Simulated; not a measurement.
# K4Zr2, a composed functional: a self-consistent calculation at fixed positions

Program: an electronic-structure code (development build), plane waves with its own PAW datasets. The cell is strained, with displaced atoms. It was generated, and needn't be a real material.

## Input

Lengths are in Å, energies in eV and positions fractional. Keys for the starting density, mixing and convergence are left out.

```yaml
crystal:
  lattice:
    - [3.206324, 5.672758, -0.094534]
    - [3.230694, -5.686842, -0.061944]
    - [0.165013, 0.019862, -7.062268]
  atoms:
    - { symbol: K, position: [0.656288, 0.309352, 0.746675] }
    - { symbol: K, position: [0.306991, 0.663954, 0.239779] }
    - { symbol: Zr, position: [0.298654, 0.654952, 0.75107] }
    - { symbol: Zr, position: [0.666071, 0.313163, 0.260106] }
    - { symbol: K, position: [0.998008, 0.011411, 0.973264] }
    - { symbol: K, position: [0.995892, 0.96128, 0.508721] }
kpoints:
  mp_grid: { grid: [3, 3, 3], shift: [0.0, 0.5, 0.5] }
magnetization:
  spin_polarized: false
scf:
  occupations: { method: fermi_dirac }
  lower_state_search: "off"
hamiltonian:
  pseudopotentials: { kind: paw }
  xc: { exchange: pbe, correlation: pbe }
basis:
  ecutwfc: 420
```

## Result

- Free energy: -14510.3177 eV per cell, -2418.3863 eV per atom (its zero depends on the PAW datasets)
- Energy extrapolated to zero smearing: -14510.0827 eV per cell
- Valence electrons: 60
- k-points at the start of the run: 14
- Spin: not polarised

Electrons near each atom are the smooth valence density's integral over a sphere (radii in Å: K 1.40, Zr 1.40). The spheres may overlap, only waves up to 11 Å⁻¹ are summed, and the values aren't ionic charges.

| Atom | Electrons |
|---|---|
| K 1 | 7.88 |
| K 2 | 7.88 |
| Zr 3 | 9.77 |
| Zr 4 | 9.76 |
| K 5 | 7.84 |
| K 6 | 7.85 |

Long-wave Fourier components of the smooth valence density, as its integral over the cell times exp(-iG·r), in electrons:

| h k l | d, Å | Re | Im |
|---|---|---|---|
| 0 0 1 | 7.056 | -0.35 | 1.77 |
| 1 -1 0 | 5.680 | -6.03 | -1.36 |
| 0 1 0 | 5.608 | -1.11 | -0.21 |
| 1 0 0 | 5.586 | 0.32 | -1.34 |
| 1 0 1 | 4.477 | 3.50 | 0.68 |
| 0 1 1 | 4.475 | -2.63 | -0.06 |
| 1 -1 1 | 4.437 | -2.37 | 4.45 |
| 1 -1 -1 | 4.412 | 2.64 | 1.24 |
| 0 1 -1 | 4.310 | 2.65 | -1.96 |
| 1 0 -1 | 4.288 | -3.10 | -2.79 |
| 0 0 2 | 3.528 | -13.6 | 1.27 |
| 1 -2 0 | 3.269 | 33.2 | -3.24 |
| 2 -1 0 | 3.256 | 33.3 | 2.54 |
| 1 1 0 | 3.216 | 33.0 | 5.80 |

This state isn't known to be the ground state.
